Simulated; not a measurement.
# P4W2, PBE: a self-consistent calculation at fixed positions

Program: an electronic-structure code (development build), plane waves with its own PAW datasets. The cell is disordered. It was generated, and needn't be a real material.

## Input

Lengths are in Å, energies in eV and positions fractional. Keys for the starting density, mixing and convergence are left out.

```yaml
crystal:
  lattice:
    - [4.32658, -0.203582, -0.015906]
    - [0.375682, 4.871338, 1.013853]
    - [-0.715933, -0.488363, 4.627218]
  atoms:
    - { symbol: P, position: [0.004519, 0.147499, 0.085458] }
    - { symbol: P, position: [0.97468, 0.540621, 0.803289] }
    - { symbol: P, position: [0.852056, 0.150742, 0.527899] }
    - { symbol: P, position: [0.493724, 0.370619, 0.862878] }
    - { symbol: W, position: [0.753412, 0.673678, 0.263042] }
    - { symbol: W, position: [0.390468, 0.887693, 0.69448] }
kpoints:
  mp_grid: { grid: [4, 4, 4], shift: [0.0, 0.5, 0.5] }
magnetization:
  spin_polarized: false
scf:
  occupations: { method: fermi_dirac }
  lower_state_search: "off"
hamiltonian:
  pseudopotentials: { kind: paw }
  xc: pbe
basis:
  ecutwfc: 420
```

## Result

- Free energy: -23787.8284 eV per cell, -3964.6381 eV per atom (its zero depends on the PAW datasets)
- Energy extrapolated to zero smearing: -23787.7538 eV per cell
- Valence electrons: 48
- k-points at the start of the run: 32
- Spin: not polarised

Electrons near each atom are the smooth valence density's integral over a sphere (radii in Å: P 1.39, W 1.40). The spheres may overlap, only waves up to 11 Å⁻¹ are summed, and the values aren't ionic charges.

| Atom | Electrons |
|---|---|
| P 1 | 4.72 |
| P 2 | 5.11 |
| P 3 | 4.84 |
| P 4 | 4.88 |
| W 5 | 12.21 |
| W 6 | 12.28 |

Long-wave Fourier components of the smooth valence density, as its integral over the cell times exp(-iG·r), in electrons:

| h k l | d, Å | Re | Im |
|---|---|---|---|
| 0 1 0 | 4.966 | 1.65 | 9.55 |
| 0 0 1 | 4.634 | -1.67 | 3.75 |
| 1 0 0 | 4.278 | -2.80 | 6.21 |
| 0 1 1 | 3.556 | -1.39 | 3.11 |
| 1 0 -1 | 3.416 | -10.6 | 6.08 |
| 1 1 0 | 3.311 | -6.10 | -11.5 |
| 0 1 -1 | 3.242 | -5.71 | -8.83 |
| 1 -1 0 | 3.176 | -0.73 | -2.34 |
| 1 0 1 | 2.927 | 12.5 | -5.91 |
| 1 -1 -1 | 2.861 | 5.00 | 12.4 |
| 1 1 -1 | 2.771 | -1.39 | -1.76 |
| 1 1 1 | 2.624 | 2.02 | 5.86 |
| 0 2 0 | 2.483 | -2.14 | -0.49 |
| 1 -1 1 | 2.431 | 0.76 | -11.2 |

This state isn't known to be the ground state.
